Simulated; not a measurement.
# Se8In4Tl4, a composed functional: a self-consistent calculation at fixed positions

Program: an electronic-structure code (development build), plane waves with its own PAW datasets. The cell is a slab in vacuum. It was generated, and needn't be a real material.

## Input

Lengths are in Å, energies in eV and positions fractional. Keys for the starting density, mixing and convergence are left out.

```yaml
crystal:
  lattice:
    - [6.511378, 0.0, 0.0]
    - [1.734969, 6.27952, 0.0]
    - [0.0, 0.0, 25.45602577]
  atoms:
    - { symbol: Se, position: [0.194191, 0.84317, 0.46505264] }
    - { symbol: Se, position: [0.615973, 0.268924, 0.66609085] }
    - { symbol: Se, position: [0.640558, 0.983093, 0.36371874] }
    - { symbol: Se, position: [0.060058, 0.403112, 0.56631115] }
    - { symbol: Se, position: [0.223508, 0.573627, 0.33390915] }
    - { symbol: Se, position: [0.650672, 0.990013, 0.53170071] }
    - { symbol: Se, position: [0.786032, 0.434521, 0.43419697] }
    - { symbol: Se, position: [0.202561, 0.854206, 0.63610848] }
    - { symbol: In, position: [0.316038, 0.317572, 0.44964876] }
    - { symbol: In, position: [0.730355, 0.729476, 0.65054796] }
    - { symbol: In, position: [0.108388, 0.101925, 0.34994053] }
    - { symbol: In, position: [0.524328, 0.525332, 0.55091512] }
    - { symbol: Tl, position: [0.603234, 0.610278, 0.34994839] }
    - { symbol: Tl, position: [0.026983, 0.014733, 0.55114052] }
    - { symbol: Tl, position: [0.810153, 0.815779, 0.44829089] }
    - { symbol: Tl, position: [0.234528, 0.235758, 0.65073094] }
kpoints:
  mp_grid: { grid: [3, 3, 1], shift: [0.0, 0.5, 0.0] }
magnetization:
  spin_polarized: false
scf:
  occupations: { method: gaussian, width: 0.0211 }
  lower_state_search: "off"
hamiltonian:
  pseudopotentials: { kind: paw }
  xc: { exchange: r2scan, correlation: pbe }
efield:
  axis: 3
  dipole_correction: true
basis:
  ecutwfc: 500
```

## Result

- Free energy: -112094.8231 eV per cell, -7005.9264 eV per atom (its zero depends on the PAW datasets)
- Energy extrapolated to zero smearing: -112094.8218 eV per cell
- Valence electrons: 232
- k-points at the start of the run: 5
- Spin: not polarised

Electrons near each atom are the smooth valence density's integral over a sphere (radii in Å: Se 1.40, In 1.40, Tl 1.40). The spheres may overlap, only waves up to 11 Å⁻¹ are summed, and the values aren't ionic charges.

| Atom | Electrons |
|---|---|
| Se 1 | 15.09 |
| Se 2 | 14.92 |
| Se 3 | 15.11 |
| Se 4 | 15.08 |
| Se 5 | 14.92 |
| Se 6 | 15.14 |
| Se 7 | 15.10 |
| Se 8 | 15.08 |
| In 9 | 11.20 |
| In 10 | 11.18 |
| In 11 | 11.19 |
| In 12 | 11.20 |
| Tl 13 | 11.35 |
| Tl 14 | 11.44 |
| Tl 15 | 11.48 |
| Tl 16 | 11.34 |

Long-wave Fourier components of the smooth valence density, as its integral over the cell times exp(-iG·r), in electrons:

| h k l | d, Å | Re | Im |
|---|---|---|---|
| 0 0 1 | 25.456 | -176 | -0.23 |
| 0 0 2 | 12.728 | 54.1 | 0.56 |
| 0 0 3 | 8.485 | 39.6 | -0.91 |
| 0 0 4 | 6.364 | -49.1 | 1.01 |
| 0 1 0 | 6.279 | 5.56 | 5.08 |
| 1 0 0 | 6.276 | -1.33 | -0.89 |
| 0 1 1 | 6.097 | 7.49 | 1.22 |
| 0 1 -1 | 6.097 | -20.4 | -11.5 |
| 1 0 1 | 6.094 | -3.29 | -2.01 |
| 1 0 -1 | 6.094 | -3.54 | -1.63 |
| 0 1 2 | 5.631 | -7.29 | -1.87 |
| 0 1 -2 | 5.631 | 21.4 | 10.9 |
| 1 0 2 | 5.629 | 4.89 | 3.21 |
| 1 0 -2 | 5.629 | 19.3 | 10.5 |

This state isn't known to be the ground state.
